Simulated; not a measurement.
# Si2S2Ca2, PBE: a self-consistent calculation at fixed positions

Program: an electronic-structure code (development build), plane waves with its own PAW datasets. The cell is a known structure type with other elements put in, at an estimated volume. It was generated, and needn't be a real material.

## Input

Lengths are in Å, energies in eV and positions fractional. Keys for the starting density, mixing and convergence are left out.

```yaml
crystal:
  lattice:
    - [3.642177, 0.0, 0.0]
    - [0.0, 3.642177, 0.0]
    - [0.0, 0.0, 8.277674]
  atoms:
    - { symbol: Si, position: [0.0, 0.0, 0.0] }
    - { symbol: Si, position: [0.5, 0.5, 0.0] }
    - { symbol: S, position: [0.0, 0.5, 0.615] }
    - { symbol: S, position: [0.5, 0.0, 0.385] }
    - { symbol: Ca, position: [0.0, 0.5, 0.269] }
    - { symbol: Ca, position: [0.5, 0.0, 0.731] }
kpoints:
  mp_grid: { grid: [5, 5, 2], shift: [0.5, 0.5, 0.5] }
magnetization:
  spin_polarized: false
scf:
  occupations: { method: fermi_dirac }
  lower_state_search: "off"
hamiltonian:
  pseudopotentials: { kind: paw }
  xc: pbe
basis:
  ecutwfc: 420
```

## Result

- Free energy: -6712.4885 eV per cell, -1118.7481 eV per atom (its zero depends on the PAW datasets)
- Energy extrapolated to zero smearing: -6712.3856 eV per cell
- Valence electrons: 40
- k-points at the start of the run: 6
- Spin: not polarised

Electrons near each atom are the smooth valence density's integral over a sphere (radii in Å: Si 1.40, S 1.32, Ca 1.40). The spheres may overlap, only waves up to 11 Å⁻¹ are summed, and the values aren't ionic charges.

| Atom | Electrons |
|---|---|
| Si 1 | 3.33 |
| Si 2 | 3.33 |
| S 3 | 5.28 |
| S 4 | 5.28 |
| Ca 5 | 8.73 |
| Ca 6 | 8.73 |

Long-wave Fourier components of the smooth valence density, as its integral over the cell times exp(-iG·r), in electrons:

| h k l | d, Å | Re | Im |
|---|---|---|---|
| 0 0 1 | 8.278 | -3.58 | 0.00 |
| 0 0 2 | 4.139 | -8.77 | 0.00 |
| 0 1 1 | 3.334 | 0.00 | 8.05 |
| 0 1 -1 | 3.334 | 0.00 | -8.05 |
| 1 0 1 | 3.334 | 0.00 | -8.05 |
| 1 0 -1 | 3.334 | 0.00 | 8.05 |
| 0 0 3 | 2.759 | 7.96 | 0.00 |
| 0 1 2 | 2.734 | 0.00 | 1.97 |
| 0 1 -2 | 2.734 | 0.00 | -1.97 |
| 1 0 2 | 2.734 | 0.00 | -1.97 |
| 1 0 -2 | 2.734 | 0.00 | 1.97 |
| 1 1 0 | 2.575 | -12.5 | 0.00 |
| 1 -1 0 | 2.575 | -12.5 | 0.00 |
| 1 1 1 | 2.459 | 4.46 | 0.00 |

This state isn't known to be the ground state.
